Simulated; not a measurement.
# H2Al2SrNa4As4, RPBE: a self-consistent calculation at fixed positions

Program: an electronic-structure code (development build), plane waves with its own PAW datasets. The cell is a stack of two films. It was generated, and needn't be a real material.

## Input

Lengths are in Å, energies in eV and positions fractional. Keys for the starting density, mixing and convergence are left out.

```yaml
crystal:
  lattice:
    - [4.347865, -0.108678, 0.074629]
    - [2.268048, -3.626153, -0.113905]
    - [0.309848, 0.724965, 18.137972]
  atoms:
    - { symbol: H, position: [0.518641, 0.847203, 0.119288] }
    - { symbol: H, position: [0.814039, 0.205469, 0.061914] }
    - { symbol: Al, position: [0.479686, 0.880959, 0.221418] }
    - { symbol: Al, position: [0.871368, 0.116242, 0.241565] }
    - { symbol: Sr, position: [0.15252, 0.556133, 0.078143] }
    - { symbol: Na, position: [0.610946, 0.693117, 0.365086] }
    - { symbol: Na, position: [0.953282, 0.976538, 0.524667] }
    - { symbol: Na, position: [0.306495, 0.305877, 0.690166] }
    - { symbol: Na, position: [0.621107, 0.722576, 0.849734] }
    - { symbol: As, position: [0.297439, 0.340511, 0.435127] }
    - { symbol: As, position: [0.644079, 0.681162, 0.603938] }
    - { symbol: As, position: [0.932034, 0.023593, 0.77089] }
    - { symbol: As, position: [0.323963, 0.298932, 0.93624] }
kpoints:
  mp_grid: { grid: [5, 5, 1], shift: [0.5, 0.0, 0.0] }
magnetization:
  spin_polarized: false
scf:
  occupations: { method: fermi_dirac }
  lower_state_search: "off"
hamiltonian:
  pseudopotentials: { kind: paw }
  xc: rpbe
basis:
  ecutwfc: 420
```

## Result

- Free energy: -30063.3454 eV per cell, -2312.5650 eV per atom (its zero depends on the PAW datasets)
- Energy extrapolated to zero smearing: -30063.1837 eV per cell
- Valence electrons: 114
- k-points at the start of the run: 13
- Spin: not polarised

Electrons near each atom are the smooth valence density's integral over a sphere (radii in Å: H 0.66, Al 1.40, Sr 1.40, Na 1.40, As 1.40). The spheres may overlap, only waves up to 11 Å⁻¹ are summed, and the values aren't ionic charges.

| Atom | Electrons |
|---|---|
| H 1 | 0.66 |
| H 2 | 0.63 |
| Al 3 | 2.29 |
| Al 4 | 2.13 |
| Sr 5 | 8.14 |
| Na 6 | 8.46 |
| Na 7 | 8.43 |
| Na 8 | 8.44 |
| Na 9 | 8.49 |
| As 10 | 13.81 |
| As 11 | 13.74 |
| As 12 | 13.75 |
| As 13 | 13.79 |

Long-wave Fourier components of the smooth valence density, as its integral over the cell times exp(-iG·r), in electrons:

| h k l | d, Å | Re | Im |
|---|---|---|---|
| 0 0 1 | 18.082 | -11.6 | 22.4 |
| 0 0 2 | 9.041 | 8.75 | 8.50 |
| 0 0 3 | 6.027 | -1.55 | -7.77 |
| 0 0 4 | 4.520 | -8.75 | 3.09 |
| 1 1 0 | 3.798 | -16.1 | 8.93 |
| 1 1 -1 | 3.725 | -1.14 | 5.94 |
| 1 1 1 | 3.708 | -1.47 | 10.5 |
| 1 0 0 | 3.621 | -8.85 | -5.67 |
| 0 0 5 | 3.616 | 5.46 | 4.14 |
| 1 0 1 | 3.602 | -3.80 | -5.61 |
| 0 1 0 | 3.559 | -5.27 | -1.75 |
| 0 1 -1 | 3.549 | -3.79 | -16.2 |
| 1 1 -2 | 3.516 | -8.70 | 17.7 |
| 1 0 -1 | 3.501 | 8.46 | -11.5 |

This state isn't known to be the ground state.
